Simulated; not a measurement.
# Pt2Rh2Fe2, LDA: a self-consistent calculation at fixed positions

Program: an electronic-structure code (development build), plane waves with its own PAW datasets. The cell is a known structure type with other elements put in, at an estimated volume. It was generated, and needn't be a real material.

## Input

Lengths are in Å, energies in eV and positions fractional. Keys for the starting density, mixing and convergence are left out.

```yaml
crystal:
  lattice:
    - [3.436258, 0.0, 0.0]
    - [0.0, 3.436258, 0.0]
    - [0.0, 0.0, 5.938509]
  atoms:
    - { symbol: Pt, position: [0.0, 0.0, 0.0] }
    - { symbol: Pt, position: [0.5, 0.5, 0.0] }
    - { symbol: Rh, position: [0.0, 0.5, 0.75] }
    - { symbol: Rh, position: [0.5, 0.0, 0.25] }
    - { symbol: Fe, position: [0.0, 0.5, 0.357] }
    - { symbol: Fe, position: [0.5, 0.0, 0.643] }
kpoints:
  mp_grid: { grid: [5, 5, 3], shift: [0.5, 0.5, 0.5] }
magnetization:
  spin_polarized: false
scf:
  occupations: { method: gaussian, width: 0.0112 }
  lower_state_search: "off"
hamiltonian:
  pseudopotentials: { kind: paw }
  xc: lda
basis:
  ecutwfc: 420
```

## Result

- Free energy: -45876.8946 eV per cell, -7646.1491 eV per atom (its zero depends on the PAW datasets)
- Energy extrapolated to zero smearing: -45876.8941 eV per cell
- Valence electrons: 102
- k-points at the start of the run: 12
- Spin: not polarised

Electrons near each atom are the smooth valence density's integral over a sphere (radii in Å: Pt 1.40, Rh 1.40, Fe 1.40). The spheres may overlap, only waves up to 11 Å⁻¹ are summed, and the values aren't ionic charges.

| Atom | Electrons |
|---|---|
| Pt 1 | 18.65 |
| Pt 2 | 18.65 |
| Rh 3 | 17.67 |
| Rh 4 | 17.67 |
| Fe 5 | 16.09 |
| Fe 6 | 16.09 |

Long-wave Fourier components of the smooth valence density, as its integral over the cell times exp(-iG·r), in electrons:

| h k l | d, Å | Re | Im |
|---|---|---|---|
| 0 0 1 | 5.939 | 13.1 | 0.00 |
| 0 1 1 | 2.974 | 0.00 | -3.38 |
| 0 1 -1 | 2.974 | 0.00 | 3.38 |
| 1 0 1 | 2.974 | 0.00 | 3.38 |
| 1 0 -1 | 2.974 | 0.00 | -3.38 |
| 0 0 2 | 2.969 | -4.91 | 0.00 |
| 1 1 0 | 2.430 | -20.0 | 0.00 |
| 1 -1 0 | 2.430 | -20.0 | 0.00 |
| 1 1 1 | 2.249 | 27.0 | 0.00 |
| 1 1 -1 | 2.249 | 27.0 | 0.00 |
| 1 -1 1 | 2.249 | 27.0 | 0.00 |
| 1 -1 -1 | 2.249 | 27.0 | 0.00 |
| 0 1 2 | 2.247 | 0.00 | -18.3 |
| 0 1 -2 | 2.247 | 0.00 | 18.3 |

This state isn't known to be the ground state.
